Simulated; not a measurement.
# Cu2S8Sc4, a composed functional +U: a self-consistent calculation at fixed positions

Program: an electronic-structure code (development build), plane waves with its own PAW datasets. The cell is a known structure type with other elements put in, at an estimated volume. It was generated, and needn't be a real material.

## Input

Lengths are in Å, energies in eV and positions fractional. Keys for the starting density, mixing and convergence are left out.

```yaml
crystal:
  lattice:
    - [0.0, 5.33940675, 5.33940675]
    - [5.33940675, 0.0, 5.33940675]
    - [5.33940675, 5.33940675, 0.0]
  atoms:
    - { symbol: Cu, position: [0.125, 0.125, 0.125] }
    - { symbol: Cu, position: [0.875, 0.875, 0.875] }
    - { symbol: S, position: [0.2554, 0.2554, 0.2554] }
    - { symbol: S, position: [0.2662, 0.7446, 0.7446] }
    - { symbol: S, position: [0.2554, 0.2554, 0.7338] }
    - { symbol: S, position: [0.7446, 0.2662, 0.7446] }
    - { symbol: S, position: [0.7338, 0.2554, 0.2554] }
    - { symbol: S, position: [0.7446, 0.7446, 0.7446] }
    - { symbol: S, position: [0.2554, 0.7338, 0.2554] }
    - { symbol: S, position: [0.7446, 0.7446, 0.2662] }
    - { symbol: Sc, position: [0.5, 0.5, 0.5] }
    - { symbol: Sc, position: [0.0, 0.5, 0.5] }
    - { symbol: Sc, position: [0.5, 0.5, 0.0] }
    - { symbol: Sc, position: [0.5, 0.0, 0.5] }
kpoints:
  mp_grid: { grid: [3, 3, 3], shift: [0.0, 0.0, 0.0] }
magnetization:
  spin_polarized: false
scf:
  occupations: { method: fermi_dirac }
hamiltonian:
  pseudopotentials: { kind: paw }
  xc:
    exchange: { pbe: { weight: 1.0, kappa: 0.628, mu: 0.2357 } }
    correlation: { pbesol: 1.0 }
  hubbard:
    projectors: all-electron-ortho-atomic
    sites: [{ species: Cu, l: d, u_eff: 1.2 }]
basis:
  ecutwfc: 420
```

## Result

- Free energy: -29099.8104 eV per cell, -2078.5579 eV per atom (its zero depends on the PAW datasets)
- Energy extrapolated to zero smearing: -29099.7089 eV per cell
- Valence electrons: 130
- k-points at the start of the run: 4
- Spin: not polarised

Electrons near each atom are the smooth valence density's integral over a sphere (radii in Å: Cu 1.40, S 1.32, Sc 1.40). The spheres may overlap, only waves up to 11 Å⁻¹ are summed, and the values aren't ionic charges.

| Atom | Electrons |
|---|---|
| Cu 1 | 18.36 |
| Cu 2 | 18.36 |
| S 3 | 5.33 |
| S 4 | 5.33 |
| S 5 | 5.33 |
| S 6 | 5.33 |
| S 7 | 5.33 |
| S 8 | 5.33 |
| S 9 | 5.33 |
| S 10 | 5.33 |
| Sc 11 | 9.52 |
| Sc 12 | 9.52 |
| Sc 13 | 9.52 |
| Sc 14 | 9.52 |

Eigenvalues of the Hubbard occupation matrices (for one spin):

- Cu 1 3d: 0.96 0.96 0.96 0.99 0.99
- Cu 2 3d: 0.96 0.96 0.96 0.99 0.99

Long-wave Fourier components of the smooth valence density, as its integral over the cell times exp(-iG·r), in electrons:

| h k l | d, Å | Re | Im |
|---|---|---|---|
| 0 0 1 | 6.165 | 4.39 | 0.00 |
| 0 1 0 | 6.165 | 4.39 | 0.00 |
| 1 0 0 | 6.165 | 4.39 | 0.00 |
| 1 1 1 | 6.165 | -4.39 | 0.00 |
| 0 1 -1 | 3.776 | 31.7 | 0.00 |
| 1 0 -1 | 3.776 | 31.7 | 0.00 |
| 1 1 2 | 3.776 | -31.7 | 0.00 |
| 1 2 1 | 3.776 | -31.7 | 0.00 |
| 1 -1 0 | 3.776 | 31.7 | 0.00 |
| 2 1 1 | 3.776 | -31.7 | 0.00 |
| 0 1 2 | 3.220 | -33.9 | 0.00 |
| 0 2 1 | 3.220 | -33.9 | 0.00 |
| 1 0 2 | 3.220 | -33.9 | 0.00 |
| 1 1 -1 | 3.220 | 33.9 | 0.00 |

This state isn't known to be the ground state.
